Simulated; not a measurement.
# Cu4O4Pb2, HSE06: a self-consistent calculation at fixed positions

Program: an electronic-structure code (development build), plane waves with its own PAW datasets. The cell is a known structure type with other elements put in, then strained and with its atoms displaced. It was generated, and needn't be a real material.

## Input

Lengths are in Å, energies in eV and positions fractional. Keys for the starting density, mixing and convergence are left out.

```yaml
crystal:
  lattice:
    - [2.70851, 4.199341, 3.063204]
    - [5.835904, 0.061683, -0.095196]
    - [-2.620124, 4.052353, -2.94387]
  atoms:
    - { symbol: Cu, position: [0.008503, 0.512852, 0.509134] }
    - { symbol: Cu, position: [0.012172, 0.007527, 0.487953] }
    - { symbol: O, position: [0.631398, 0.887544, 0.759818] }
    - { symbol: O, position: [0.240818, 0.648117, 0.151534] }
    - { symbol: O, position: [0.343777, 0.13732, 0.230731] }
    - { symbol: O, position: [0.727979, 0.390842, 0.86008] }
    - { symbol: Pb, position: [0.385657, 0.733998, 0.866995] }
    - { symbol: Pb, position: [0.632887, 0.245199, 0.11006] }
    - { symbol: Cu, position: [0.507129, 0.998348, 0.500131] }
    - { symbol: Cu, position: [0.003018, 0.508543, 0.018202] }
kpoints:
  mp_grid: { grid: [2, 3, 2], shift: [0, 0, 0] }
magnetization:
  spin_polarized: false
scf:
  occupations: { method: fermi_dirac }
hamiltonian:
  pseudopotentials: { kind: paw }
  xc: hse06
basis:
  ecutwfc: 420
```

## Result

The hybrid ran on the mesh above. Its free energy and density were then corrected to a 4×4×4 mesh, by adding the change that a PBE run showed between the two meshes.

- Free energy: -52580.2404 eV per cell, -5258.0240 eV per atom (its zero depends on the PAW datasets)
- Valence electrons: 128
- k-points at the start of the run: 8
- Spin: not polarised

Electrons near each atom are the smooth valence density's integral over a sphere (radii in Å: Cu 1.40, O 0.95, Pb 1.40). The spheres may overlap, only waves up to 11 Å⁻¹ are summed, and the values aren't ionic charges.

| Atom | Electrons |
|---|---|
| Cu 1 | 18.46 |
| Cu 2 | 18.59 |
| O 3 | 5.74 |
| O 4 | 5.75 |
| O 5 | 5.68 |
| O 6 | 5.75 |
| Pb 7 | 12.22 |
| Pb 8 | 12.13 |
| Cu 9 | 18.57 |
| Cu 10 | 18.49 |

Long-wave Fourier components of the smooth valence density, as the integral over the cell of the density times exp(-iG·r), in electrons:

| h k l | d, Å | Re | Im |
|---|---|---|---|
| 1 0 0 | 4.971 | 11.6 | -1.50 |
| 0 0 1 | 4.832 | -11.2 | -1.36 |
| 1 1 0 | 4.802 | -21.0 | 1.90 |
| 0 1 -1 | 4.696 | -21.9 | 0.40 |
| 0 1 0 | 4.429 | -0.43 | 1.90 |
| 1 0 1 | 4.124 | -17.6 | -2.58 |
| 1 1 -1 | 4.008 | 0.76 | 0.66 |
| 1 0 -1 | 3.046 | -1.67 | 6.17 |
| 1 -1 1 | 3.023 | -22.4 | -1.44 |
| 1 1 1 | 3.013 | 21.9 | 0.73 |
| 2 1 0 | 2.928 | -4.49 | 1.51 |
| 1 2 -1 | 2.903 | 3.19 | 6.55 |
| 0 1 -2 | 2.824 | 4.62 | -5.78 |
| 1 -1 0 | 2.677 | -41.3 | -0.53 |

This state isn't known to be the ground state.
